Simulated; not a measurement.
# NbF6Rb2, PBE: a self-consistent calculation at fixed positions

Program: an electronic-structure code (development build), plane waves with its own PAW datasets. The cell is a known structure type with other elements put in, at an estimated volume. It was generated, and needn't be a real material.

## Input

Lengths are in Å, energies in eV and positions fractional. Keys for the starting density, mixing and convergence are left out.

```yaml
crystal:
  lattice:
    - [6.035767, 0.0, 0.0]
    - [-3.017884, 5.227128, 0.0]
    - [0.0, 0.0, 4.73789]
  atoms:
    - { symbol: Nb, position: [0.0, 0.0, 0.0] }
    - { symbol: F, position: [0.167, 0.833, 0.206] }
    - { symbol: F, position: [0.167, 0.334, 0.206] }
    - { symbol: F, position: [0.666, 0.833, 0.206] }
    - { symbol: F, position: [0.833, 0.167, 0.794] }
    - { symbol: F, position: [0.334, 0.167, 0.794] }
    - { symbol: F, position: [0.833, 0.666, 0.794] }
    - { symbol: Rb, position: [0.3333, 0.6667, 0.691] }
    - { symbol: Rb, position: [0.6667, 0.3333, 0.309] }
kpoints:
  mp_grid: { grid: [4, 4, 4], shift: [0.0, 0.0, 0.5] }
magnetization:
  spin_polarized: false
scf:
  occupations: { method: fermi_dirac, width: 0.0648 }
  lower_state_search: "off"
hamiltonian:
  pseudopotentials: { kind: paw }
  xc: pbe
basis:
  ecutwfc: 420
```

## Result

- Free energy: -15947.0411 eV per cell, -1771.8935 eV per atom (its zero depends on the PAW datasets)
- Energy extrapolated to zero smearing: -15946.9769 eV per cell
- Valence electrons: 73
- k-points at the start of the run: 20
- Spin: not polarised

Electrons near each atom are the smooth valence density's integral over a sphere (radii in Å: Nb 1.40, F 0.96, Rb 1.40). The spheres may overlap, only waves up to 11 Å⁻¹ are summed, and the values aren't ionic charges.

| Atom | Electrons |
|---|---|
| Nb 1 | 11.76 |
| F 2 | 6.72 |
| F 3 | 6.72 |
| F 4 | 6.72 |
| F 5 | 6.72 |
| F 6 | 6.72 |
| F 7 | 6.72 |
| Rb 8 | 7.46 |
| Rb 9 | 7.46 |

Long-wave Fourier components of the smooth valence density, as its integral over the cell times exp(-iG·r), in electrons:

| h k l | d, Å | Re | Im |
|---|---|---|---|
| 1 -1 0 | 5.227 | 9.66 | 0.00 |
| 0 1 0 | 5.227 | 9.66 | 0.00 |
| 1 0 0 | 5.227 | 9.66 | 0.00 |
| 0 0 1 | 4.738 | 15.3 | 0.00 |
| 1 -1 1 | 3.510 | 12.9 | 0.00 |
| 1 -1 -1 | 3.510 | 9.16 | 0.00 |
| 0 1 1 | 3.510 | 12.9 | 0.00 |
| 0 1 -1 | 3.510 | 9.16 | 0.00 |
| 1 0 1 | 3.510 | 9.16 | 0.00 |
| 1 0 -1 | 3.510 | 12.9 | 0.00 |
| 1 -2 0 | 3.018 | 4.12 | 0.00 |
| 2 -1 0 | 3.018 | 4.12 | 0.00 |
| 1 1 0 | 3.018 | 4.12 | 0.00 |
| 2 -2 0 | 2.614 | -12.8 | 0.00 |

This state isn't known to be the ground state.
